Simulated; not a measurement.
# Re2Te2Co2, HSE06: a self-consistent calculation at fixed positions

Program: an electronic-structure code (development build), plane waves with its own PAW datasets. The cell is a known structure type with other elements put in, at an estimated volume. It was generated, and needn't be a real material.

## Input

Lengths are in Å, energies in eV and positions fractional. Keys for the starting density, mixing and convergence are left out.

```yaml
crystal:
  lattice:
    - [5.143583, 0.0, 0.0]
    - [0.0, 4.956015, 0.0]
    - [0.0, 0.0, 8.675185]
  atoms:
    - { symbol: Re, position: [0.0, 0.0, 0.5498], spin: 2.0 }
    - { symbol: Re, position: [0.5, 0.5, 0.4502], spin: 2.0 }
    - { symbol: Te, position: [0.0, 0.0, 0.0127] }
    - { symbol: Te, position: [0.5, 0.5, 0.9873] }
    - { symbol: Co, position: [0.0, 0.5, 0.2725], spin: 3.0 }
    - { symbol: Co, position: [0.5, 0.0, 0.7275], spin: 3.0 }
kpoints:
  mp_grid: { grid: [2, 2, 1], shift: [0, 0, 0] }
magnetization:
  spin_polarized: true
scf:
  occupations: { method: fermi_dirac }
hamiltonian:
  pseudopotentials: { kind: paw }
  xc: hse06
basis:
  ecutwfc: 420
```

## Result

The hybrid ran on the mesh above. Its free energy and density were then corrected to a 4×4×2 mesh, by adding the change that a PBE run showed between the two meshes.

- Free energy: -45942.5423 eV per cell, -7657.0904 eV per atom (its zero depends on the PAW datasets)
- Valence electrons: 96
- Spin: collinear
- Total spin moment of the cell: about 0.0 μB

Electrons near each atom are the smooth valence density's integral over a sphere (radii in Å: Re 1.40, Te 1.40, Co 1.39). The spheres may overlap, only waves up to 11 Å⁻¹ are summed, and the values aren't ionic charges. The spin moments are the program's own, from other spheres that don't overlap.

| Atom | Electrons | Spin moment, μB |
|---|---|---|
| Re 1 | 12.82 | -3.88 |
| Re 2 | 12.82 | 3.88 |
| Te 3 | 13.83 | 0.16 |
| Te 4 | 13.83 | -0.16 |
| Co 5 | 15.78 | 2.28 |
| Co 6 | 15.78 | -2.28 |

Long-wave Fourier components of the smooth valence density, as its integral over the cell times exp(-iG·r), in electrons:

| h k l | d, Å | Re | Im |
|---|---|---|---|
| 0 0 1 | 8.675 | -1.16 | 0.00 |
| 1 0 1 | 4.424 | 0.00 | -23.8 |
| 1 0 -1 | 4.424 | 0.00 | 23.8 |
| 0 0 2 | 4.338 | 13.7 | 0.00 |
| 0 1 1 | 4.303 | 0.00 | 33.2 |
| 0 1 -1 | 4.303 | 0.00 | -33.2 |
| 1 1 0 | 3.569 | 13.2 | 0.00 |
| 1 -1 0 | 3.569 | 13.2 | 0.00 |
| 1 0 2 | 3.316 | 0.00 | -6.16 |
| 1 0 -2 | 3.316 | 0.00 | 6.16 |
| 1 1 1 | 3.300 | 7.08 | 0.00 |
| 1 1 -1 | 3.300 | 7.08 | 0.00 |
| 1 -1 1 | 3.300 | 7.08 | 0.00 |
| 1 -1 -1 | 3.300 | 7.08 | 0.00 |

This state isn't known to be the ground state.
